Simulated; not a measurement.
# CoAs, PBE +U: a self-consistent calculation at fixed positions

Program: an electronic-structure code (development build), plane waves with its own PAW datasets. The cell is a known structure type with other elements put in, at an estimated volume. It was generated, and needn't be a real material.

## Input

Lengths are in Å, energies in eV and positions fractional. Keys for the starting density, mixing and convergence are left out.

```yaml
crystal:
  lattice:
    - [0.0, 2.48970304, 2.48970304]
    - [2.48970304, 0.0, 2.48970304]
    - [2.48970304, 2.48970304, 0.0]
  atoms:
    - { symbol: Co, position: [0.0, 0.0, 0.0], spin: 4.0 }
    - { symbol: As, position: [0.5, 0.5, 0.5] }
kpoints:
  mp_grid: { grid: [6, 6, 6], shift: [0.0, 0.0, 0.0] }
magnetization:
  spin_polarized: true
scf:
  occupations: { method: fermi_dirac }
hamiltonian:
  pseudopotentials: { kind: paw }
  xc: pbe
  hubbard:
    projectors: all-electron-ortho-atomic
    sites: [{ species: Co, l: d, u_eff: 5.96 }]
basis:
  ecutwfc: 420
```

## Result

- Free energy: -9979.1305 eV per cell, -4989.5652 eV per atom (its zero depends on the PAW datasets)
- Energy extrapolated to zero smearing: -9979.1132 eV per cell
- Valence electrons: 32
- k-points at the start of the run: 112 (the crystal's symmetry wasn't imposed)
- Spin: collinear
- Total spin moment of the cell: about 1.6 μB

Electrons near each atom are the smooth valence density's integral over a sphere (radii in Å: Co 1.39, As 1.40). The spheres may overlap, only waves up to 11 Å⁻¹ are summed, and the values aren't ionic charges. The spin moments are the program's own, from other spheres that don't overlap.

| Atom | Electrons | Spin moment, μB |
|---|---|---|
| Co 1 | 16.64 | 1.79 |
| As 2 | 14.17 | -0.15 |

Eigenvalues of the Hubbard occupation matrices (spin up; spin down):

- Co 1 3d: 0.91 0.93 0.98 0.98 0.99; 0.04 0.15 0.81 0.97 0.97

Long-wave Fourier components of the smooth valence density, as the integral over the cell of the density times exp(-iG·r), in electrons:

| h k l | d, Å | Re | Im |
|---|---|---|---|
| 1 1 1 | 2.875 | 2.57 | 0.00 |
| 0 0 1 | 2.875 | 2.57 | 0.00 |
| 0 1 0 | 2.875 | 2.57 | 0.00 |
| 1 0 0 | 2.875 | 2.57 | 0.00 |
| 0 1 1 | 2.490 | 19.9 | 0.00 |
| 1 0 1 | 2.490 | 20.1 | 0.00 |
| 1 1 0 | 2.490 | 20.1 | 0.00 |
| 1 2 1 | 1.760 | 14.8 | 0.00 |
| 2 1 1 | 1.760 | 14.7 | 0.00 |
| 0 1 -1 | 1.760 | 14.7 | 0.00 |
| 1 0 -1 | 1.760 | 14.8 | 0.00 |
| 1 1 2 | 1.760 | 14.8 | 0.00 |
| 1 -1 0 | 1.760 | 14.8 | 0.00 |
| 0 1 2 | 1.501 | 2.00 | 0.00 |

This state isn't known to be the ground state.
